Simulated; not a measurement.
# ErNiSb, a composed functional: a self-consistent calculation at fixed positions

Program: an electronic-structure code (development build), plane waves with its own PAW datasets. The cell matches entry 1524278 of the Crystallography Open Database, at 0.974 times its volume per atom.

## Input

Lengths are in Å, energies in eV and positions fractional. Keys for the starting density, mixing and convergence are left out.

```yaml
crystal:
  lattice:
    - [0.0, 3.10834411, 3.10834411]
    - [3.10834411, 0.0, 3.10834411]
    - [3.10834411, 3.10834411, 0.0]
  atoms:
    - { symbol: Er, position: [0.5, 0.5, 0.5] }
    - { symbol: Ni, position: [0.25, 0.25, 0.25] }
    - { symbol: Sb, position: [0.0, 0.0, 0.0] }
kpoints:
  mp_grid: { grid: [5, 5, 5], shift: [0.0, 0.0, 0.0] }
magnetization:
  spin_polarized: false
scf:
  occupations: { method: fermi_dirac }
  lower_state_search: standard
hamiltonian:
  pseudopotentials: { kind: paw }
  xc: { exchange: r2scan, correlation: pbesol }
basis:
  ecutwfc: 500
```

## Result

- Free energy: -24468.5424 eV per cell, -8156.1808 eV per atom (its zero depends on the PAW datasets)
- Energy extrapolated to zero smearing: -24468.3382 eV per cell
- Valence electrons: 55
- k-points at the start of the run: 63 (the crystal's symmetry wasn't imposed)
- Spin: not polarised

Electrons near each atom are the smooth valence density's integral over a sphere (radii in Å: Er 1.40, Ni 1.38, Sb 1.40). The spheres may overlap, only waves up to 11 Å⁻¹ are summed, and the values aren't ionic charges.

| Atom | Electrons |
|---|---|
| Er 1 | 20.08 |
| Ni 2 | 17.89 |
| Sb 3 | 13.30 |

Long-wave Fourier components of the smooth valence density, as its integral over the cell times exp(-iG·r), in electrons:

| h k l | d, Å | Re | Im |
|---|---|---|---|
| 0 0 1 | 3.589 | -5.90 | -14.8 |
| 0 1 0 | 3.589 | -5.90 | -14.8 |
| 1 0 0 | 3.589 | -5.90 | -14.8 |
| 1 1 1 | 3.589 | -5.90 | 14.8 |
| 0 1 1 | 3.108 | 10.1 | 0.00 |
| 1 0 1 | 3.108 | 10.1 | 0.00 |
| 1 1 0 | 3.108 | 10.1 | 0.00 |
| 1 2 1 | 2.198 | 29.1 | 0.00 |
| 2 1 1 | 2.198 | 29.1 | 0.00 |
| 0 1 -1 | 2.198 | 29.1 | 0.00 |
| 1 0 -1 | 2.198 | 29.1 | 0.00 |
| 1 1 2 | 2.198 | 29.1 | 0.00 |
| 1 -1 0 | 2.198 | 29.1 | 0.00 |
| 1 1 -1 | 1.874 | -4.09 | -9.86 |

This state isn't known to be the ground state.
